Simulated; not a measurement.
# CoMn, PBE: a self-consistent calculation at fixed positions

Program: an electronic-structure code (development build), plane waves with its own PAW datasets. The cell is a known structure type with other elements put in, at an estimated volume. It was generated, and needn't be a real material.

## Input

Lengths are in Å, energies in eV and positions fractional. Keys for the starting density, mixing and convergence are left out.

```yaml
crystal:
  lattice:
    - [3.012501, 0.0, 0.0]
    - [0.0, 3.012501, 0.0]
    - [0.0, 0.0, 3.012501]
  atoms:
    - { symbol: Co, position: [0.5, 0.5, 0.5] }
    - { symbol: Mn, position: [0.0, 0.0, 0.0] }
kpoints:
  mp_grid: { grid: [6, 6, 6], shift: [0.0, 0.0, 0.0] }
magnetization:
  spin_polarized: false
scf:
  occupations: { method: fermi_dirac, width: 0.0142 }
  lower_state_search: "off"
hamiltonian:
  pseudopotentials: { kind: paw }
  xc: pbe
basis:
  ecutwfc: 420
```

## Result

- Free energy: -9023.3701 eV per cell, -4511.6851 eV per atom (its zero depends on the PAW datasets)
- Energy extrapolated to zero smearing: -9023.3667 eV per cell
- Valence electrons: 32
- k-points at the start of the run: 20
- Spin: not polarised

Electrons near each atom are the smooth valence density's integral over a sphere (radii in Å: Co 1.39, Mn 1.40). The spheres may overlap, only waves up to 11 Å⁻¹ are summed, and the values aren't ionic charges.

| Atom | Electrons |
|---|---|
| Co 1 | 16.57 |
| Mn 2 | 14.45 |

Long-wave Fourier components of the smooth valence density, as its integral over the cell times exp(-iG·r), in electrons:

| h k l | d, Å | Re | Im |
|---|---|---|---|
| 0 0 1 | 3.013 | -2.21 | 0.00 |
| 0 1 0 | 3.013 | -2.21 | 0.00 |
| 1 0 0 | 3.013 | -2.21 | 0.00 |
| 0 1 1 | 2.130 | 17.9 | 0.00 |
| 0 1 -1 | 2.130 | 17.9 | 0.00 |
| 1 0 1 | 2.130 | 17.9 | 0.00 |
| 1 0 -1 | 2.130 | 17.9 | 0.00 |
| 1 1 0 | 2.130 | 17.9 | 0.00 |
| 1 -1 0 | 2.130 | 17.9 | 0.00 |
| 1 1 1 | 1.739 | -1.97 | 0.00 |
| 1 1 -1 | 1.739 | -1.97 | 0.00 |
| 1 -1 1 | 1.739 | -1.97 | 0.00 |
| 1 -1 -1 | 1.739 | -1.97 | 0.00 |
| 0 0 2 | 1.506 | 12.3 | 0.00 |

This state isn't known to be the ground state.
